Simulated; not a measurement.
# HoY2, PBE: a self-consistent calculation at fixed positions

Program: an electronic-structure code (development build), plane waves with its own PAW datasets. The cell is a known structure type with other elements put in, then strained and with its atoms displaced. It was generated, and needn't be a real material.

## Input

Lengths are in Å, energies in eV and positions fractional. Keys for the starting density, mixing and convergence are left out.

```yaml
crystal:
  lattice:
    - [-2.57152, 2.62061, 3.137464]
    - [2.556734, -2.545668, 3.064327]
    - [2.515285, 2.489433, -3.076378]
  atoms:
    - { symbol: Ho, position: [0.991252, 0.009617, 0.005566] }
    - { symbol: "Y", position: [0.748219, 0.250536, 0.488274] }
    - { symbol: "Y", position: [0.267109, 0.747644, 0.501951] }
kpoints:
  mp_grid: { grid: [5, 5, 5], shift: [0.5, 0.0, 0.5] }
magnetization:
  spin_polarized: false
scf:
  occupations: { method: fermi_dirac }
  lower_state_search: "off"
hamiltonian:
  pseudopotentials: { kind: paw }
  xc: pbe
basis:
  ecutwfc: 420
```

## Result

- Free energy: -19011.1136 eV per cell, -6337.0379 eV per atom (its zero depends on the PAW datasets)
- Energy extrapolated to zero smearing: -19010.7845 eV per cell
- Valence electrons: 43
- k-points at the start of the run: 63
- Spin: not polarised

Electrons near each atom are the smooth valence density's integral over a sphere (radii in Å: Ho 1.40, Y 1.40). The spheres may overlap, only waves up to 11 Å⁻¹ are summed, and the values aren't ionic charges.

| Atom | Electrons |
|---|---|
| Ho 1 | 19.39 |
| Y 2 | 9.16 |
| Y 3 | 9.16 |

Long-wave Fourier components of the smooth valence density, as its integral over the cell times exp(-iG·r), in electrons:

| h k l | d, Å | Re | Im |
|---|---|---|---|
| 1 0 0 | 3.990 | 15.1 | 0.93 |
| 1 0 -1 | 3.934 | 16.0 | 1.43 |
| 0 1 0 | 3.917 | 15.6 | -0.96 |
| 0 1 -1 | 3.897 | 16.4 | -0.42 |
| 1 -1 0 | 3.639 | 2.42 | 2.46 |
| 0 0 1 | 3.560 | 2.57 | -0.92 |
| 1 1 -1 | 3.100 | 3.21 | 1.20 |
| 1 -1 1 | 2.554 | 20.4 | 0.77 |
| 1 -1 -1 | 2.535 | 20.2 | 1.07 |
| 2 0 -1 | 2.384 | 18.8 | 0.67 |
| 1 1 0 | 2.354 | 18.8 | -0.38 |
| 0 2 -1 | 2.337 | 18.6 | -1.11 |
| 1 1 -2 | 2.322 | 18.5 | -0.05 |
| 2 -1 0 | 2.174 | 11.0 | 1.69 |

This state isn't known to be the ground state.
